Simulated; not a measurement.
# H8Cl8, PBE: a self-consistent calculation at fixed positions

Program: an electronic-structure code (development build), plane waves with its own PAW datasets. The cell is a known structure type with other elements put in, then strained and with its atoms displaced. It was generated, and needn't be a real material.

## Input

Lengths are in Å, energies in eV and positions fractional. Keys for the starting density, mixing and convergence are left out.

```yaml
crystal:
  lattice:
    - [-3.551421, 5.198002, 3.71461]
    - [4.145191, -5.23979, 3.753055]
    - [3.639503, 5.305341, -3.778057]
  atoms:
    - { symbol: H, position: [0.252977, 0.520398, 0.929687] }
    - { symbol: H, position: [0.4221, 0.004031, 0.219033] }
    - { symbol: H, position: [0.759794, 0.497591, 0.061267] }
    - { symbol: H, position: [0.570546, 0.987746, 0.756228] }
    - { symbol: H, position: [0.424417, 0.520668, 0.265576] }
    - { symbol: H, position: [0.770544, 0.989792, 0.419648] }
    - { symbol: H, position: [0.57378, 0.487832, 0.73087] }
    - { symbol: H, position: [0.248362, 0.024171, 0.58097] }
    - { symbol: Cl, position: [0.231607, 0.504664, 0.738259] }
    - { symbol: Cl, position: [0.25947, 0.014076, 0.255663] }
    - { symbol: Cl, position: [0.777428, 0.502177, 0.24882] }
    - { symbol: Cl, position: [0.767322, 0.0171, 0.775646] }
    - { symbol: Cl, position: [0.246268, 0.538202, 0.275578] }
    - { symbol: Cl, position: [0.718211, 0.966426, 0.203578] }
    - { symbol: Cl, position: [0.755736, 0.474753, 0.727156] }
    - { symbol: Cl, position: [0.242743, 0.016927, 0.759871] }
kpoints:
  mp_grid: { grid: [3, 3, 3], shift: [0.5, 0.5, 0.0] }
magnetization:
  spin_polarized: false
scf:
  occupations: { method: fermi_dirac }
  lower_state_search: "off"
hamiltonian:
  pseudopotentials: { kind: paw }
  xc: pbe
basis:
  ecutwfc: 420
```

## Result

- Free energy: -8769.4749 eV per cell, -548.0922 eV per atom (its zero depends on the PAW datasets)
- Energy extrapolated to zero smearing: -8769.4749 eV per cell
- Valence electrons: 64
- k-points at the start of the run: 14
- Spin: not polarised

Electrons near each atom are the smooth valence density's integral over a sphere (radii in Å: H 0.66, Cl 1.28). The spheres may overlap, only waves up to 11 Å⁻¹ are summed, and the values aren't ionic charges.

| Atom | Electrons |
|---|---|
| H 1 | 0.66 |
| H 2 | 0.82 |
| H 3 | 0.65 |
| H 4 | 0.70 |
| H 5 | 0.67 |
| H 6 | 0.51 |
| H 7 | 0.66 |
| H 8 | 0.68 |
| Cl 9 | 6.26 |
| Cl 10 | 6.38 |
| Cl 11 | 6.25 |
| Cl 12 | 6.29 |
| Cl 13 | 6.26 |
| Cl 14 | 6.14 |
| Cl 15 | 6.25 |
| Cl 16 | 6.28 |

Long-wave Fourier components of the smooth valence density, as its integral over the cell times exp(-iG·r), in electrons:

| h k l | d, Å | Re | Im |
|---|---|---|---|
| 0 0 1 | 6.295 | 0.73 | 0.19 |
| 1 -1 0 | 6.189 | -3.28 | -0.01 |
| 0 1 -1 | 6.122 | -1.85 | 0.13 |
| 1 0 0 | 6.052 | -1.30 | -0.22 |
| 0 1 0 | 5.599 | 0.04 | 0.28 |
| 1 -1 1 | 5.251 | -0.42 | 2.85 |
| 1 0 -1 | 5.188 | -0.01 | 0.92 |
| 1 -1 -1 | 3.881 | 0.13 | 0.56 |
| 1 0 1 | 3.837 | -0.40 | 3.89 |
| 1 -2 1 | 3.823 | -0.38 | 1.02 |
| 1 1 -1 | 3.735 | -0.18 | -1.73 |
| 0 1 -2 | 3.729 | 0.27 | -0.24 |
| 2 -1 0 | 3.654 | -0.33 | -1.03 |
| 0 1 1 | 3.379 | 4.29 | 0.23 |

This state isn't known to be the ground state.
